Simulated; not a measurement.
# GdPd2Al2In, PBE: a self-consistent calculation at fixed positions

Program: an electronic-structure code (development build), plane waves with its own PAW datasets. The cell is a crystal's, with a point defect. It was generated, and needn't be a real material.

## Input

Lengths are in Å, energies in eV and positions fractional. Keys for the starting density, mixing and convergence are left out.

```yaml
crystal:
  lattice:
    - [5.544663, -0.086671, -0.067263]
    - [-2.847391, 4.906588, 0.034389]
    - [-0.052316, 0.000681, 4.357042]
  atoms:
    - { symbol: Gd, position: [0.989518, 0.971053, 0.062726] }
    - { symbol: Pd, position: [0.339076, 0.712575, 0.995871] }
    - { symbol: Pd, position: [0.69342, 0.334183, 0.979853] }
    - { symbol: Al, position: [0.473178, 0.007045, 0.484013] }
    - { symbol: In, position: [0.50403, 0.469736, 0.534152] }
    - { symbol: Al, position: [0.026404, 0.466476, 0.501018] }
kpoints:
  mp_grid: { grid: [4, 4, 4], shift: [0.0, 0.0, 0.0] }
magnetization:
  spin_polarized: false
scf:
  occupations: { method: fermi_dirac }
  lower_state_search: "off"
hamiltonian:
  pseudopotentials: { kind: paw }
  xc: pbe
basis:
  ecutwfc: 420
```

## Result

- Free energy: -29947.2229 eV per cell, -4991.2038 eV per atom (its zero depends on the PAW datasets)
- Energy extrapolated to zero smearing: -29946.7532 eV per cell
- Valence electrons: 73
- k-points at the start of the run: 36
- Spin: not polarised

Electrons near each atom are the smooth valence density's integral over a sphere (radii in Å: Gd 1.40, Pd 1.40, Al 1.40, In 1.40). The spheres may overlap, only waves up to 11 Å⁻¹ are summed, and the values aren't ionic charges.

| Atom | Electrons |
|---|---|
| Gd 1 | 15.79 |
| Pd 2 | 17.36 |
| Pd 3 | 17.42 |
| Al 4 | 2.24 |
| In 5 | 11.75 |
| Al 6 | 2.17 |

Long-wave Fourier components of the smooth valence density, as its integral over the cell times exp(-iG·r), in electrons:

| h k l | d, Å | Re | Im |
|---|---|---|---|
| 1 -1 0 | 4.880 | 0.82 | -4.51 |
| 0 1 0 | 4.862 | -7.27 | 1.84 |
| 1 0 0 | 4.751 | -9.37 | 1.97 |
| 0 0 1 | 4.356 | 29.1 | -1.03 |
| 1 -1 -1 | 3.284 | -13.5 | 3.48 |
| 1 0 -1 | 3.245 | 8.37 | 8.43 |
| 0 1 -1 | 3.245 | 6.70 | 11.9 |
| 0 1 1 | 3.244 | 11.0 | -1.89 |
| 1 -1 1 | 3.216 | -11.7 | -4.03 |
| 1 0 1 | 3.178 | 6.24 | -4.84 |
| 1 -2 0 | 2.836 | 23.4 | 3.60 |
| 2 -1 0 | 2.771 | 23.8 | 0.30 |
| 1 1 0 | 2.760 | 36.7 | -1.86 |
| 2 -2 0 | 2.440 | 11.9 | -4.73 |

This state isn't known to be the ground state.
